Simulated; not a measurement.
# Ge4Ag4Ba2, PBE: a self-consistent calculation at fixed positions

Program: an electronic-structure code (development build), plane waves with its own PAW datasets. The cell is strained, with displaced atoms. It was generated, and needn't be a real material.

## Input

Lengths are in Å, energies in eV and positions fractional. Keys for the starting density, mixing and convergence are left out.

```yaml
crystal:
  lattice:
    - [-2.210408, 2.289715, 5.357183]
    - [4.523255, 0.033663, 0.029466]
    - [2.277734, 7.09425, -5.424781]
  atoms:
    - { symbol: Ge, position: [0.054074, 0.444781, 0.275702] }
    - { symbol: Ge, position: [0.572781, 0.386885, 0.802095] }
    - { symbol: Ge, position: [0.425107, 0.621113, 0.170885] }
    - { symbol: Ge, position: [0.933751, 0.641397, 0.665203] }
    - { symbol: Ag, position: [0.126112, 0.246026, 0.633535] }
    - { symbol: Ag, position: [0.615909, 0.257791, 0.142922] }
    - { symbol: Ag, position: [0.367555, 0.782515, 0.885771] }
    - { symbol: Ag, position: [0.866555, 0.827259, 0.35502] }
    - { symbol: Ba, position: [0.977312, 0.978425, 0.96889] }
    - { symbol: Ba, position: [0.479436, 0.001397, 0.516729] }
kpoints:
  mp_grid: { grid: [3, 4, 2], shift: [0.5, 0.5, 0.5] }
magnetization:
  spin_polarized: false
scf:
  occupations: { method: cold, width: 0.0984 }
  lower_state_search: "off"
hamiltonian:
  pseudopotentials: { kind: paw }
  xc: pbe
basis:
  ecutwfc: 420
```

## Result

- Free energy: -59443.7718 eV per cell, -5944.3772 eV per atom (its zero depends on the PAW datasets)
- Energy extrapolated to zero smearing: -59443.7701 eV per cell
- Valence electrons: 152
- k-points at the start of the run: 12
- Spin: not polarised

Electrons near each atom are the smooth valence density's integral over a sphere (radii in Å: Ge 1.40, Ag 1.40, Ba 1.40). The spheres may overlap, only waves up to 11 Å⁻¹ are summed, and the values aren't ionic charges.

| Atom | Electrons |
|---|---|
| Ge 1 | 12.89 |
| Ge 2 | 12.90 |
| Ge 3 | 13.04 |
| Ge 4 | 12.95 |
| Ag 5 | 18.18 |
| Ag 6 | 18.20 |
| Ag 7 | 18.16 |
| Ag 8 | 18.11 |
| Ba 9 | 7.41 |
| Ba 10 | 7.40 |

Long-wave Fourier components of the smooth valence density, as its integral over the cell times exp(-iG·r), in electrons:

| h k l | d, Å | Re | Im |
|---|---|---|---|
| 0 0 1 | 8.649 | 3.32 | -1.24 |
| 1 0 0 | 5.664 | 0.04 | 0.13 |
| 1 0 -1 | 5.388 | -50.2 | -3.23 |
| 0 0 2 | 4.325 | -27.8 | -8.17 |
| 1 0 1 | 4.278 | -17.2 | -2.78 |
| 0 1 0 | 4.190 | -13.9 | 4.01 |
| 1 -1 -1 | 4.151 | -26.1 | -2.23 |
| 0 1 1 | 4.030 | -1.53 | 4.16 |
| 1 -1 0 | 3.968 | -0.27 | -1.57 |
| 1 0 -2 | 3.939 | -1.03 | -4.88 |
| 0 1 -1 | 3.556 | -6.33 | -0.28 |
| 1 -1 -2 | 3.551 | 1.32 | 1.87 |
| 0 1 2 | 3.280 | -4.58 | 18.4 |
| 1 -1 1 | 3.232 | -5.21 | 3.16 |

This state isn't known to be the ground state.
